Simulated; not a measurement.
# CeZn3, a composed functional: a self-consistent calculation at fixed positions

Program: an electronic-structure code (development build), plane waves with its own PAW datasets. The cell is a known structure type with other elements put in, at an estimated volume. It was generated, and needn't be a real material.

## Input

Lengths are in Å, energies in eV and positions fractional. Keys for the starting density, mixing and convergence are left out.

```yaml
crystal:
  lattice:
    - [4.14735, 0.0, 0.0]
    - [0.0, 4.14735, 0.0]
    - [0.0, 0.0, 4.14735]
  atoms:
    - { symbol: Ce, position: [0.0, 0.0, 0.0] }
    - { symbol: Zn, position: [0.0, 0.5, 0.5] }
    - { symbol: Zn, position: [0.5, 0.0, 0.5] }
    - { symbol: Zn, position: [0.5, 0.5, 0.0] }
kpoints:
  mp_grid: { grid: [3, 3, 3], shift: [0, 0, 0] }
magnetization:
  spin_polarized: false
scf:
  occupations: { method: fermi_dirac, width: 0.013 }
hamiltonian:
  pseudopotentials: { kind: paw }
  xc:
    exchange: pbe
    correlation: pbe
    exx: { coeff: 0.394, omega: 0.3 }
basis:
  ecutwfc: 420
```

## Result

The hybrid ran on the mesh above. Its free energy and density were then corrected to a 4×4×4 mesh, by adding the change that a PBE run showed between the two meshes.

- Free energy: -16537.2512 eV per cell, -4134.3128 eV per atom (its zero depends on the PAW datasets)
- Valence electrons: 48
- Spin: not polarised

Electrons near each atom are the smooth valence density's integral over a sphere (radii in Å: Ce 1.40, Zn 1.40). The spheres may overlap, only waves up to 11 Å⁻¹ are summed, and the values aren't ionic charges.

| Atom | Electrons |
|---|---|
| Ce 1 | 9.41 |
| Zn 2 | 11.34 |
| Zn 3 | 11.34 |
| Zn 4 | 11.34 |

Long-wave Fourier components of the smooth valence density, as its integral over the cell times exp(-iG·r), in electrons:

| h k l | d, Å | Re | Im |
|---|---|---|---|
| 0 0 1 | 4.147 | -2.87 | 0.00 |
| 0 1 0 | 4.147 | -2.87 | 0.00 |
| 1 0 0 | 4.147 | -2.87 | 0.00 |
| 0 1 1 | 2.933 | -4.26 | 0.00 |
| 0 1 -1 | 2.933 | -4.30 | 0.00 |
| 1 0 1 | 2.933 | -4.26 | 0.00 |
| 1 0 -1 | 2.933 | -4.30 | 0.00 |
| 1 1 0 | 2.933 | -4.30 | 0.00 |
| 1 -1 0 | 2.933 | -4.26 | 0.00 |
| 1 1 1 | 2.394 | 24.5 | 0.00 |
| 1 1 -1 | 2.394 | 24.5 | 0.00 |
| 1 -1 1 | 2.394 | 24.5 | 0.00 |
| 1 -1 -1 | 2.394 | 24.5 | 0.00 |
| 0 0 2 | 2.074 | 21.4 | 0.00 |

This state isn't known to be the ground state.
